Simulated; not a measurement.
# Se2CrAg, PBE +U: a self-consistent calculation at fixed positions

Program: an electronic-structure code (development build), plane waves with its own PAW datasets. The cell is strained, with displaced atoms. It was generated, and needn't be a real material.

## Input

Lengths are in Å, energies in eV and positions fractional. Keys for the starting density, mixing and convergence are left out.

```yaml
crystal:
  lattice:
    - [3.736774, -0.082718, 0.015763]
    - [-1.940023, 3.314389, 0.0006]
    - [-1.862057, 1.151138, 6.691952]
  atoms:
    - { symbol: Se, position: [0.033948, 0.803909, 0.427518] }
    - { symbol: Cr, position: [0.682294, 0.220411, 0.233284] }
    - { symbol: Ag, position: [0.281402, 0.755649, 0.805859] }
    - { symbol: Se, position: [0.98916, 0.997171, 0.012511] }
kpoints:
  mp_grid: { grid: [6, 6, 3], shift: [0.0, 0.5, 0.5] }
magnetization:
  spin_polarized: true
scf:
  occupations: { method: gaussian, width: 0.0416 }
hamiltonian:
  pseudopotentials: { kind: paw }
  xc: pbe
  hubbard:
    projectors: atomic
    sites: [{ species: Cr, l: d, u_eff: 1.38 }]
    double_counting: amf
basis:
  ecutwfc: 420
```

## Result

- Free energy: -21906.6629 eV per cell, -5476.6657 eV per atom (its zero depends on the PAW datasets)
- Energy extrapolated to zero smearing: -21906.6624 eV per cell
- Valence electrons: 65
- k-points at the start of the run: 54
- Spin: collinear
- Total spin moment of the cell: about 3.0 μB

Electrons near each atom are the smooth valence density's integral over a sphere (radii in Å: Se 1.40, Cr 1.40, Ag 1.40). The spheres may overlap, only waves up to 11 Å⁻¹ are summed, and the values aren't ionic charges. The spin moments are the program's own, from other spheres that don't overlap.

| Atom | Electrons | Spin moment, μB |
|---|---|---|
| Se 1 | 15.16 | -0.12 |
| Cr 2 | 13.25 | 2.83 |
| Ag 3 | 18.17 | -0.01 |
| Se 4 | 15.30 | -0.08 |

Eigenvalues of the Hubbard occupation matrices (spin up; spin down):

- Cr 2 3d: 0.67 0.69 0.94 0.96 0.99; 0.11 0.20 0.21 0.39 0.41

Long-wave Fourier components of the smooth valence density, as its integral over the cell times exp(-iG·r), in electrons:

| h k l | d, Å | Re | Im |
|---|---|---|---|
| 0 0 1 | 6.697 | 8.69 | -3.93 |
| 0 0 2 | 3.348 | -1.55 | 14.1 |
| 1 -1 -1 | 3.260 | 13.9 | 15.7 |
| 0 1 0 | 3.225 | 17.4 | 14.6 |
| 1 0 0 | 3.149 | 15.6 | -5.63 |
| 1 -1 0 | 3.145 | -9.64 | -10.7 |
| 0 1 1 | 3.115 | -8.77 | -9.60 |
| 1 0 -1 | 3.025 | -19.2 | 3.44 |
| 1 -1 -2 | 2.755 | 21.8 | 1.24 |
| 0 1 -1 | 2.734 | 22.8 | -1.77 |
| 1 0 1 | 2.701 | 17.7 | -4.21 |
| 1 -1 1 | 2.559 | -3.90 | 6.02 |
| 0 1 2 | 2.544 | -6.31 | 6.27 |
| 1 0 -2 | 2.482 | 9.85 | -4.96 |

This state isn't known to be the ground state.
